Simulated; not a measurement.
# NiTl3N, HSE06: a self-consistent calculation at fixed positions

Program: an electronic-structure code (development build), plane waves with its own PAW datasets. The cell is a known structure type with other elements put in, at an estimated volume. It was generated, and needn't be a real material.

## Input

Lengths are in Å, energies in eV and positions fractional. Keys for the starting density, mixing and convergence are left out.

```yaml
crystal:
  lattice:
    - [4.725274, 0.0, 0.0]
    - [0.0, 4.725274, 0.0]
    - [0.0, 0.0, 4.725274]
  atoms:
    - { symbol: Ni, position: [0.0, 0.0, 0.0], spin: 2.0 }
    - { symbol: Tl, position: [0.0, 0.5, 0.5] }
    - { symbol: Tl, position: [0.5, 0.0, 0.5] }
    - { symbol: Tl, position: [0.5, 0.5, 0.0] }
    - { symbol: "N", position: [0.5, 0.5, 0.5] }
kpoints:
  mp_grid: { grid: [4, 4, 4], shift: [0, 0, 0] }
magnetization:
  spin_polarized: true
scf:
  occupations: { method: fermi_dirac }
hamiltonian:
  pseudopotentials: { kind: paw }
  xc: hse06
basis:
  ecutwfc: 420
```

## Result

- Free energy: -40559.3044 eV per cell, -8111.8609 eV per atom (its zero depends on the PAW datasets)
- Energy extrapolated to zero smearing: -40559.2877 eV per cell
- Valence electrons: 62
- k-points at the start of the run: 10
- Spin: collinear
- Total spin moment of the cell: about 1.0 μB

Electrons near each atom are the smooth valence density's integral over a sphere (radii in Å: Ni 1.38, Tl 1.40, N 1.02). The spheres may overlap, only waves up to 11 Å⁻¹ are summed, and the values aren't ionic charges. The spin moments are the program's own, from other spheres that don't overlap.

| Atom | Electrons | Spin moment, μB |
|---|---|---|
| Ni 1 | 16.97 | 1.05 |
| Tl 2 | 11.32 | 0.00 |
| Tl 3 | 11.31 | 0.00 |
| Tl 4 | 11.32 | 0.00 |
| N 5 | 4.70 | 0.01 |

Long-wave Fourier components of the smooth valence density, as its integral over the cell times exp(-iG·r), in electrons:

| h k l | d, Å | Re | Im |
|---|---|---|---|
| 0 0 1 | 4.725 | 1.71 | 0.00 |
| 0 1 0 | 4.725 | 1.75 | 0.00 |
| 1 0 0 | 4.725 | 1.71 | 0.00 |
| 0 1 1 | 3.341 | 10.3 | 0.00 |
| 0 1 -1 | 3.341 | 10.3 | 0.00 |
| 1 0 1 | 3.341 | 10.2 | 0.00 |
| 1 0 -1 | 3.341 | 10.2 | 0.00 |
| 1 1 0 | 3.341 | 10.3 | 0.00 |
| 1 -1 0 | 3.341 | 10.3 | 0.00 |
| 1 1 1 | 2.728 | 28.4 | 0.00 |
| 1 1 -1 | 2.728 | 28.4 | 0.00 |
| 1 -1 1 | 2.728 | 28.4 | 0.00 |
| 1 -1 -1 | 2.728 | 28.4 | 0.00 |
| 0 0 2 | 2.363 | 29.8 | 0.00 |

This state isn't known to be the ground state.
